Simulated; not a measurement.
# NiSr7O8, PBE: a self-consistent calculation at fixed positions

Program: an electronic-structure code (development build), plane waves with its own PAW datasets. The cell is a crystal's, with a point defect. It was generated, and needn't be a real material.

## Input

Lengths are in Å, energies in eV and positions fractional. Keys for the starting density, mixing and convergence are left out.

```yaml
crystal:
  lattice:
    - [0.0, 5.19643856, 5.19643856]
    - [5.19643856, 0.0, 5.19643856]
    - [5.19643856, 5.19643856, 0.0]
  atoms:
    - { symbol: Ni, position: [0.0, 0.0, 0.0], spin: 2.0 }
    - { symbol: Sr, position: [0.0, 0.0, 0.5] }
    - { symbol: Sr, position: [0.0, 0.5, 0.0] }
    - { symbol: Sr, position: [0.0, 0.5, 0.5] }
    - { symbol: Sr, position: [0.5, 0.0, 0.0] }
    - { symbol: Sr, position: [0.5, 0.0, 0.5] }
    - { symbol: Sr, position: [0.5, 0.5, 0.0] }
    - { symbol: Sr, position: [0.5, 0.5, 0.5] }
    - { symbol: O, position: [0.25, 0.25, 0.25] }
    - { symbol: O, position: [0.25, 0.25, 0.75] }
    - { symbol: O, position: [0.25, 0.75, 0.25] }
    - { symbol: O, position: [0.25, 0.75, 0.75] }
    - { symbol: O, position: [0.75, 0.25, 0.25] }
    - { symbol: O, position: [0.75, 0.25, 0.75] }
    - { symbol: O, position: [0.75, 0.75, 0.25] }
    - { symbol: O, position: [0.75, 0.75, 0.75] }
kpoints:
  mp_grid: { grid: [3, 3, 3], shift: [0.0, 0.0, 0.0] }
magnetization:
  spin_polarized: true
scf:
  occupations: { method: fermi_dirac }
hamiltonian:
  pseudopotentials: { kind: paw }
  xc: pbe
basis:
  ecutwfc: 420
```

## Result

- Free energy: -35206.3963 eV per cell, -2200.3998 eV per atom (its zero depends on the PAW datasets)
- Energy extrapolated to zero smearing: -35206.3891 eV per cell
- Valence electrons: 136
- k-points at the start of the run: 4
- Spin: collinear
- Total spin moment of the cell: about 2.0 μB

Electrons near each atom are the smooth valence density's integral over a sphere (radii in Å: Ni 1.38, Sr 1.40, O 0.95). The spheres may overlap, only waves up to 11 Å⁻¹ are summed, and the values aren't ionic charges. The spin moments are the program's own, from other spheres that don't overlap.

| Atom | Electrons | Spin moment, μB |
|---|---|---|
| Ni 1 | 16.66 | 1.49 |
| Sr 2 | 8.11 | 0.00 |
| Sr 3 | 8.11 | 0.00 |
| Sr 4 | 8.11 | 0.00 |
| Sr 5 | 8.11 | 0.00 |
| Sr 6 | 8.11 | 0.00 |
| Sr 7 | 8.11 | 0.00 |
| Sr 8 | 8.10 | 0.01 |
| O 9 | 5.62 | 0.00 |
| O 10 | 5.57 | 0.09 |
| O 11 | 5.57 | 0.09 |
| O 12 | 5.57 | 0.09 |
| O 13 | 5.57 | 0.09 |
| O 14 | 5.57 | 0.09 |
| O 15 | 5.57 | 0.09 |
| O 16 | 5.62 | 0.00 |

Long-wave Fourier components of the smooth valence density, as its integral over the cell times exp(-iG·r), in electrons:

| h k l | d, Å | Re | Im |
|---|---|---|---|
| 0 0 1 | 6.000 | 8.64 | 0.00 |
| 0 1 0 | 6.000 | 8.64 | 0.00 |
| 1 0 0 | 6.000 | 8.64 | 0.00 |
| 1 1 1 | 6.000 | 8.64 | 0.00 |
| 0 1 1 | 5.196 | 8.58 | 0.00 |
| 1 0 1 | 5.196 | 8.58 | 0.00 |
| 1 1 0 | 5.196 | 8.58 | 0.00 |
| 0 1 -1 | 3.674 | 8.85 | 0.00 |
| 1 0 -1 | 3.674 | 8.85 | 0.00 |
| 1 1 2 | 3.674 | 8.85 | 0.00 |
| 1 -1 0 | 3.674 | 8.85 | 0.00 |
| 1 2 1 | 3.674 | 8.85 | 0.00 |
| 2 1 1 | 3.674 | 8.85 | 0.00 |
| 0 1 2 | 3.134 | 8.79 | 0.00 |

This state isn't known to be the ground state.
